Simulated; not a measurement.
# TiCsBr6, PBE: a self-consistent calculation at fixed positions

Program: an electronic-structure code (development build), plane waves with its own PAW datasets. The cell is a crystal's, with a point defect. It was generated, and needn't be a real material.

## Input

Lengths are in Å, energies in eV and positions fractional. Keys for the starting density, mixing and convergence are left out.

```yaml
crystal:
  lattice:
    - [-0.042618, 5.333876, 5.027262]
    - [5.557658, -0.204078, 5.188721]
    - [5.545079, 5.482756, -0.191499]
  atoms:
    - { symbol: Ti, position: [0.00943, 0.011601, 0.977672] }
    - { symbol: Cs, position: [0.254082, 0.221027, 0.258956] }
    - { symbol: Br, position: [0.787777, 0.228119, 0.209158] }
    - { symbol: Br, position: [0.240778, 0.760221, 0.231889] }
    - { symbol: Br, position: [0.236562, 0.780913, 0.751993] }
    - { symbol: Br, position: [0.772733, 0.220011, 0.77639] }
    - { symbol: Br, position: [0.251338, 0.220817, 0.769528] }
    - { symbol: Br, position: [0.759062, 0.781921, 0.214427] }
kpoints:
  mp_grid: { grid: [3, 3, 3], shift: [0.0, 0.0, 0.0] }
magnetization:
  spin_polarized: false
scf:
  occupations: { method: fermi_dirac }
  lower_state_search: "off"
hamiltonian:
  pseudopotentials: { kind: paw }
  xc: pbe
basis:
  ecutwfc: 420
```

## Result

- Free energy: -24878.6559 eV per cell, -3109.8320 eV per atom (its zero depends on the PAW datasets)
- Energy extrapolated to zero smearing: -24878.5410 eV per cell
- Valence electrons: 63
- k-points at the start of the run: 14
- Spin: not polarised

Electrons near each atom are the smooth valence density's integral over a sphere (radii in Å: Ti 1.40, Cs 1.40, Br 1.40). The spheres may overlap, only waves up to 11 Å⁻¹ are summed, and the values aren't ionic charges.

| Atom | Electrons |
|---|---|
| Ti 1 | 10.98 |
| Cs 2 | 6.68 |
| Br 3 | 6.05 |
| Br 4 | 5.97 |
| Br 5 | 6.02 |
| Br 6 | 6.07 |
| Br 7 | 6.09 |
| Br 8 | 6.01 |

Long-wave Fourier components of the smooth valence density, as its integral over the cell times exp(-iG·r), in electrons:

| h k l | d, Å | Re | Im |
|---|---|---|---|
| 0 1 0 | 6.407 | 17.1 | -7.26 |
| 0 0 1 | 6.391 | 15.0 | -5.00 |
| 1 0 0 | 6.148 | 13.3 | -7.35 |
| 1 1 1 | 6.086 | 12.9 | 6.56 |
| 0 1 1 | 5.572 | 15.0 | -0.26 |
| 1 0 1 | 5.501 | 14.6 | 2.73 |
| 1 1 0 | 5.195 | 14.4 | -2.70 |
| 1 -1 0 | 3.935 | 5.20 | 0.24 |
| 0 1 -1 | 3.908 | 5.24 | -2.26 |
| 1 1 2 | 3.895 | 5.17 | 1.11 |
| 1 0 -1 | 3.812 | 5.22 | 0.50 |
| 1 2 1 | 3.788 | 5.08 | 1.19 |
| 2 1 1 | 3.659 | 4.81 | -0.01 |
| 1 -1 1 | 3.375 | 7.87 | -1.84 |

This state isn't known to be the ground state.
